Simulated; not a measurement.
# I3As12O18K3, a composed functional: a self-consistent calculation at fixed positions

Program: an electronic-structure code (development build), plane waves with its own PAW datasets. The cell is a slab in vacuum. It was generated, and needn't be a real material.

## Input

Lengths are in Å, energies in eV and positions fractional. Keys for the starting density, mixing and convergence are left out.

```yaml
crystal:
  lattice:
    - [5.251898, 0.0, 0.0]
    - [2.687785, 4.601351, 0.0]
    - [0.0, 0.0, 35.042326]
  atoms:
    - { symbol: I, position: [0.976175, 0.01739, 0.233014] }
    - { symbol: I, position: [0.938993, 0.03574, 0.493041] }
    - { symbol: I, position: [0.922154, 0.039819, 0.755253] }
    - { symbol: As, position: [0.332803, 0.330821, 0.027996] }
    - { symbol: As, position: [0.295427, 0.370018, 0.288107] }
    - { symbol: As, position: [0.281761, 0.343095, 0.548285] }
    - { symbol: As, position: [0.646708, 0.676613, 0.02733] }
    - { symbol: As, position: [0.640028, 0.695596, 0.286415] }
    - { symbol: As, position: [0.593332, 0.70612, 0.54959] }
    - { symbol: As, position: [0.315308, 0.329411, 0.176844] }
    - { symbol: As, position: [0.277552, 0.3491, 0.435129] }
    - { symbol: As, position: [0.260369, 0.362071, 0.696297] }
    - { symbol: As, position: [0.647812, 0.672214, 0.175794] }
    - { symbol: As, position: [0.622245, 0.698042, 0.434461] }
    - { symbol: As, position: [0.590575, 0.705602, 0.695742] }
    - { symbol: O, position: [0.495759, 0.512944, 0.053879] }
    - { symbol: O, position: [0.469518, 0.527835, 0.31835] }
    - { symbol: O, position: [0.443167, 0.539175, 0.574004] }
    - { symbol: O, position: [0.484943, 0.993122, 0.057375] }
    - { symbol: O, position: [0.47285, 0.00798, 0.317031] }
    - { symbol: O, position: [0.444419, 0.030308, 0.576968] }
    - { symbol: O, position: [0.002377, 0.508154, 0.056516] }
    - { symbol: O, position: [0.959393, 0.508267, 0.318132] }
    - { symbol: O, position: [0.920817, 0.537167, 0.574771] }
    - { symbol: O, position: [0.972087, 0.514197, 0.148323] }
    - { symbol: O, position: [0.955403, 0.522762, 0.408956] }
    - { symbol: O, position: [0.92156, 0.541171, 0.668713] }
    - { symbol: O, position: [0.485407, 0.007709, 0.148029] }
    - { symbol: O, position: [0.451976, 0.026242, 0.408191] }
    - { symbol: O, position: [0.4371, 0.030818, 0.670717] }
    - { symbol: O, position: [0.483591, 0.505126, 0.148475] }
    - { symbol: O, position: [0.447925, 0.54394, 0.407781] }
    - { symbol: O, position: [0.409136, 0.537685, 0.668211] }
    - { symbol: K, position: [0.00278, 0.99172, 0.10099] }
    - { symbol: K, position: [0.954702, 0.004254, 0.361784] }
    - { symbol: K, position: [0.937691, 0.034121, 0.622207] }
kpoints:
  mp_grid: { grid: [4, 4, 1], shift: [0.0, 0.0, 0.0] }
magnetization:
  spin_polarized: false
scf:
  occupations: { method: fermi_dirac }
  lower_state_search: "off"
hamiltonian:
  pseudopotentials: { kind: paw }
  xc: { exchange: { rpw86: 0.44, b88: 0.56 }, correlation: pbe }
basis:
  ecutwfc: 420
```

## Result

- Free energy: -96074.8432 eV per cell, -2668.7456 eV per atom (its zero depends on the PAW datasets)
- Energy extrapolated to zero smearing: -96074.7510 eV per cell
- Valence electrons: 366
- k-points at the start of the run: 10
- Spin: not polarised

Electrons near each atom are the smooth valence density's integral over a sphere (radii in Å: I 1.40, As 1.40, O 0.95, K 1.40). The spheres may overlap, only waves up to 11 Å⁻¹ are summed, and the values aren't ionic charges.

| Atom | Electrons |
|---|---|
| I 1 | 15.11 |
| I 2 | 15.12 |
| I 3 | 15.03 |
| As 4 | 14.88 |
| As 5 | 14.56 |
| As 6 | 14.83 |
| As 7 | 15.12 |
| As 8 | 14.82 |
| As 9 | 15.72 |
| As 10 | 14.83 |
| As 11 | 15.12 |
| As 12 | 15.13 |
| As 13 | 15.16 |
| As 14 | 15.36 |
| As 15 | 15.15 |
| O 16 | 5.83 |
| O 17 | 5.68 |
| O 18 | 5.84 |
| O 19 | 5.75 |
| O 20 | 5.70 |
| O 21 | 5.84 |
| O 22 | 5.72 |
| O 23 | 5.72 |
| O 24 | 5.80 |
| O 25 | 5.79 |
| O 26 | 5.89 |
| O 27 | 5.80 |
| O 28 | 5.78 |
| O 29 | 5.85 |
| O 30 | 5.87 |
| O 31 | 5.76 |
| O 32 | 5.75 |
| O 33 | 5.77 |
| K 34 | 7.79 |
| K 35 | 7.80 |
| K 36 | 7.78 |

Long-wave Fourier components of the smooth valence density, as the integral over the cell of the density times exp(-iG·r), in electrons:

| h k l | d, Å | Re | Im |
|---|---|---|---|
| 0 0 1 | 35.042 | -69.2 | -65.0 |
| 0 0 2 | 17.521 | -5.06 | -72.2 |
| 0 0 3 | 11.681 | 26.6 | -32.7 |
| 0 0 4 | 8.761 | 28.1 | 1.81 |
| 0 0 5 | 7.008 | -6.12 | -9.25 |
| 0 0 6 | 5.840 | 5.71 | -40.8 |
| 0 0 7 | 5.006 | 77.3 | -28.0 |
| 0 1 0 | 4.601 | -39.7 | 6.39 |
| 1 1 0 | 4.588 | -47.1 | -7.46 |
| 0 1 1 | 4.562 | 4.10 | 14.2 |
| 0 1 -1 | 4.562 | -2.67 | -19.0 |
| 1 1 1 | 4.549 | 3.08 | 20.6 |
| 1 1 -1 | 4.549 | 6.13 | -13.4 |
| 1 0 0 | 4.535 | -45.4 | -7.99 |

This state isn't known to be the ground state.
